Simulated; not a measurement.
# Ba4Sn4Ag8S16, a composed functional: a self-consistent calculation at fixed positions

Program: an electronic-structure code (development build), plane waves with its own PAW datasets. The cell is strained, with displaced atoms. It was generated, and needn't be a real material.

## Input

Lengths are in Å, energies in eV and positions fractional. Keys for the starting density, mixing and convergence are left out.

```yaml
crystal:
  lattice:
    - [-0.052488, 8.200635, 6.776415]
    - [10.414812, -4.092423, 3.29699]
    - [3.601619, 4.217573, -3.554359]
  atoms:
    - { symbol: Ba, position: [0.001983, 0.997858, 0.998159] }
    - { symbol: Ba, position: [0.999917, 0.501307, 0.500349] }
    - { symbol: Ba, position: [0.498002, 0.2506, 0.247765] }
    - { symbol: Ba, position: [0.497404, 0.747764, 0.750634] }
    - { symbol: Sn, position: [0.246481, 0.374886, 0.880851] }
    - { symbol: Sn, position: [0.249368, 0.873103, 0.374256] }
    - { symbol: Sn, position: [0.750441, 0.124897, 0.626667] }
    - { symbol: Sn, position: [0.754747, 0.624522, 0.130443] }
    - { symbol: Ag, position: [0.103254, 0.197069, 0.410695] }
    - { symbol: Ag, position: [0.105148, 0.696269, 0.897001] }
    - { symbol: Ag, position: [0.603493, 0.45017, 0.657115] }
    - { symbol: Ag, position: [0.603395, 0.948146, 0.151944] }
    - { symbol: Ag, position: [0.393199, 0.053125, 0.845269] }
    - { symbol: Ag, position: [0.397049, 0.551116, 0.34863] }
    - { symbol: Ag, position: [0.898429, 0.299673, 0.093158] }
    - { symbol: Ag, position: [0.898673, 0.80256, 0.598117] }
    - { symbol: S, position: [0.265773, 0.063688, 0.195425] }
    - { symbol: S, position: [0.266942, 0.567398, 0.694939] }
    - { symbol: S, position: [0.767903, 0.313475, 0.44928] }
    - { symbol: S, position: [0.761815, 0.81379, 0.953406] }
    - { symbol: S, position: [0.430198, 0.284496, 0.758405] }
    - { symbol: S, position: [0.435624, 0.785715, 0.253404] }
    - { symbol: S, position: [0.933862, 0.033949, 0.502116] }
    - { symbol: S, position: [0.93108, 0.537054, 0.001403] }
    - { symbol: S, position: [0.23426, 0.376445, 0.247988] }
    - { symbol: S, position: [0.229505, 0.881488, 0.752593] }
    - { symbol: S, position: [0.729051, 0.126625, 0.994564] }
    - { symbol: S, position: [0.735995, 0.627156, 0.506203] }
    - { symbol: S, position: [0.069694, 0.27058, 0.797317] }
    - { symbol: S, position: [0.064064, 0.766897, 0.302026] }
    - { symbol: S, position: [0.559994, 0.016162, 0.558166] }
    - { symbol: S, position: [0.560299, 0.522689, 0.05621] }
kpoints:
  mp_grid: { grid: [2, 2, 3], shift: [0.5, 0.5, 0.0] }
magnetization:
  spin_polarized: false
scf:
  occupations: { method: fermi_dirac, width: 0.1267 }
  lower_state_search: "off"
hamiltonian:
  pseudopotentials: { kind: paw }
  xc: { exchange: r2scan, correlation: pbesol }
basis:
  ecutwfc: 500
```

## Result

- Free energy: -123557.8788 eV per cell, -3861.1837 eV per atom (its zero depends on the PAW datasets)
- Energy extrapolated to zero smearing: -123557.8777 eV per cell
- Valence electrons: 344
- k-points at the start of the run: 6
- Spin: not polarised

Electrons near each atom are the smooth valence density's integral over a sphere (radii in Å: Ba 1.40, Sn 1.40, Ag 1.40, S 1.32). The spheres may overlap, only waves up to 11 Å⁻¹ are summed, and the values aren't ionic charges.

| Atom | Electrons |
|---|---|
| Ba 1 | 7.31 |
| Ba 2 | 7.31 |
| Ba 3 | 7.31 |
| Ba 4 | 7.31 |
| Sn 5 | 12.41 |
| Sn 6 | 12.35 |
| Sn 7 | 12.37 |
| Sn 8 | 12.37 |
| Ag 9 | 18.06 |
| Ag 10 | 18.06 |
| Ag 11 | 18.04 |
| Ag 12 | 18.08 |
| Ag 13 | 18.03 |
| Ag 14 | 18.03 |
| Ag 15 | 17.98 |
| Ag 16 | 17.99 |
| S 17 | 5.44 |
| S 18 | 5.43 |
| S 19 | 5.43 |
| S 20 | 5.43 |
| S 21 | 5.43 |
| S 22 | 5.44 |
| S 23 | 5.44 |
| S 24 | 5.47 |
| S 25 | 5.43 |
| S 26 | 5.41 |
| S 27 | 5.44 |
| S 28 | 5.42 |
| S 29 | 5.47 |
| S 30 | 5.43 |
| S 31 | 5.41 |
| S 32 | 5.42 |

Long-wave Fourier components of the smooth valence density, as the integral over the cell of the density times exp(-iG·r), in electrons:

| h k l | d, Å | Re | Im |
|---|---|---|---|
| 0 1 0 | 11.519 | -0.02 | 0.50 |
| 1 0 0 | 10.455 | 0.84 | -1.52 |
| 1 -1 0 | 8.218 | 0.66 | -0.12 |
| 1 1 0 | 7.340 | -0.41 | -0.29 |
| 0 0 1 | 6.463 | 0.11 | 2.11 |
| 0 1 1 | 5.969 | 0.69 | -0.68 |
| 1 0 1 | 5.937 | -0.34 | 1.19 |
| 0 2 0 | 5.760 | 0.22 | -1.54 |
| 1 1 1 | 5.394 | -67.6 | 1.42 |
| 0 1 -1 | 5.354 | 6.64 | -0.82 |
| 1 -2 0 | 5.305 | -66.1 | 0.82 |
| 2 0 0 | 5.228 | 5.58 | 0.31 |
| 1 -1 1 | 5.168 | -0.03 | -0.19 |
| 1 0 -1 | 5.143 | -1.57 | -0.88 |

This state isn't known to be the ground state.
